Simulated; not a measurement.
# AuEu3O6, PBE: a self-consistent calculation at fixed positions

Program: an electronic-structure code (development build), plane waves with its own PAW datasets. The cell is strained, with displaced atoms. It was generated, and needn't be a real material.

## Input

Lengths are in Å, energies in eV and positions fractional. Keys for the starting density, mixing and convergence are left out.

```yaml
crystal:
  lattice:
    - [3.821456, -0.050658, 0.103009]
    - [-0.168764, 5.477446, 0.104081]
    - [-1.442155, 0.027024, 6.836]
  atoms:
    - { symbol: Au, position: [0.002948, 0.998437, 0.002981] }
    - { symbol: Eu, position: [0.365047, 0.474565, 0.235003] }
    - { symbol: Eu, position: [0.607604, 0.513662, 0.762767] }
    - { symbol: O, position: [0.154529, 0.291826, 0.872598] }
    - { symbol: O, position: [0.845184, 0.694738, 0.106646] }
    - { symbol: O, position: [0.478748, 0.735883, 0.469839] }
    - { symbol: O, position: [0.511513, 0.255628, 0.516382] }
    - { symbol: O, position: [0.129269, 0.804504, 0.794204] }
    - { symbol: O, position: [0.864036, 0.201127, 0.205614] }
    - { symbol: Eu, position: [0.003645, 0.007776, 0.499493] }
kpoints:
  mp_grid: { grid: [5, 4, 3], shift: [0.5, 0.0, 0.0] }
magnetization:
  spin_polarized: false
scf:
  occupations: { method: fermi_dirac }
  lower_state_search: "off"
hamiltonian:
  pseudopotentials: { kind: paw }
  xc: pbe
basis:
  ecutwfc: 420
```

## Result

- Free energy: -42843.2472 eV per cell, -4284.3247 eV per atom (its zero depends on the PAW datasets)
- Energy extrapolated to zero smearing: -42842.1499 eV per cell
- Valence electrons: 106
- k-points at the start of the run: 31
- Spin: not polarised

Electrons near each atom are the smooth valence density's integral over a sphere (radii in Å: Au 1.40, Eu 1.40, O 0.95). The spheres may overlap, only waves up to 11 Å⁻¹ are summed, and the values aren't ionic charges.

| Atom | Electrons |
|---|---|
| Au 1 | 18.49 |
| Eu 2 | 14.87 |
| Eu 3 | 14.81 |
| O 4 | 5.69 |
| O 5 | 5.70 |
| O 6 | 5.67 |
| O 7 | 5.70 |
| O 8 | 5.68 |
| O 9 | 5.70 |
| Eu 10 | 14.82 |

Long-wave Fourier components of the smooth valence density, as its integral over the cell times exp(-iG·r), in electrons:

| h k l | d, Å | Re | Im |
|---|---|---|---|
| 0 0 1 | 6.871 | 5.08 | -0.29 |
| 0 1 0 | 5.475 | 2.03 | -1.74 |
| 0 1 1 | 4.327 | -5.09 | 0.98 |
| 0 1 -1 | 4.238 | 3.65 | 1.11 |
| 1 0 0 | 3.758 | 10.7 | -2.11 |
| 1 0 -1 | 3.578 | 19.4 | 1.22 |
| 0 0 2 | 3.435 | 4.46 | 0.22 |
| 1 -1 0 | 3.156 | 39.0 | 0.29 |
| 1 0 1 | 3.074 | 13.2 | -0.19 |
| 1 -1 -1 | 3.063 | -9.36 | -2.02 |
| 1 1 0 | 3.043 | 34.7 | 0.43 |
| 0 1 2 | 2.938 | 37.0 | 1.35 |
| 1 1 -1 | 2.931 | -14.1 | -0.55 |
| 0 1 -2 | 2.882 | 34.4 | 1.06 |

This state isn't known to be the ground state.
